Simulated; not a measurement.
# Zn4La2, PBE: a self-consistent calculation at fixed positions

Program: an electronic-structure code (development build), plane waves with its own PAW datasets. The cell is strained, with displaced atoms. It was generated, and needn't be a real material.

## Input

Lengths are in Å, energies in eV and positions fractional. Keys for the starting density, mixing and convergence are left out.

```yaml
crystal:
  lattice:
    - [-2.221209, 3.643916, 3.837555]
    - [4.771344, 0.155333, 0.04588]
    - [2.474119, 3.764409, -3.803318]
  atoms:
    - { symbol: Zn, position: [0.23653, 0.149047, 0.895954] }
    - { symbol: Zn, position: [0.568779, 0.115702, 0.316017] }
    - { symbol: Zn, position: [0.76622, 0.797718, 0.11779] }
    - { symbol: Zn, position: [0.428459, 0.892016, 0.718263] }
    - { symbol: La, position: [0.810663, 0.588897, 0.693951] }
    - { symbol: La, position: [0.214944, 0.474419, 0.302458] }
kpoints:
  mp_grid: { grid: [4, 5, 4], shift: [0.5, 0.5, 0.0] }
magnetization:
  spin_polarized: false
scf:
  occupations: { method: fermi_dirac, width: 0.0125 }
  lower_state_search: "off"
hamiltonian:
  pseudopotentials: { kind: paw }
  xc: pbe
basis:
  ecutwfc: 420
```

## Result

- Free energy: -25777.9471 eV per cell, -4296.3245 eV per atom (its zero depends on the PAW datasets)
- Energy extrapolated to zero smearing: -25777.9458 eV per cell
- Valence electrons: 70
- k-points at the start of the run: 40
- Spin: not polarised

Electrons near each atom are the smooth valence density's integral over a sphere (radii in Å: Zn 1.40, La 1.40). The spheres may overlap, only waves up to 11 Å⁻¹ are summed, and the values aren't ionic charges.

| Atom | Electrons |
|---|---|
| Zn 1 | 11.24 |
| Zn 2 | 11.34 |
| Zn 3 | 11.22 |
| Zn 4 | 11.40 |
| La 5 | 8.23 |
| La 6 | 8.25 |

Long-wave Fourier components of the smooth valence density, as its integral over the cell times exp(-iG·r), in electrons:

| h k l | d, Å | Re | Im |
|---|---|---|---|
| 1 0 0 | 5.351 | -12.7 | -0.55 |
| 0 0 1 | 5.308 | 4.75 | -0.08 |
| 0 1 1 | 4.131 | 1.21 | 4.47 |
| 0 1 0 | 4.083 | 12.4 | 3.41 |
| 1 -1 -1 | 4.014 | 8.20 | -1.01 |
| 1 -1 0 | 3.888 | -0.22 | -3.64 |
| 1 0 -1 | 3.843 | -4.19 | -1.53 |
| 1 0 1 | 3.698 | 15.3 | -1.22 |
| 1 1 0 | 2.844 | -24.7 | -0.89 |
| 1 1 1 | 2.829 | 17.5 | -4.31 |
| 0 1 2 | 2.793 | 17.9 | 1.06 |
| 1 -1 -2 | 2.784 | 10.8 | 3.18 |
| 0 1 -1 | 2.749 | 6.78 | -1.14 |
| 2 -1 -1 | 2.718 | -18.7 | 1.48 |

This state isn't known to be the ground state.
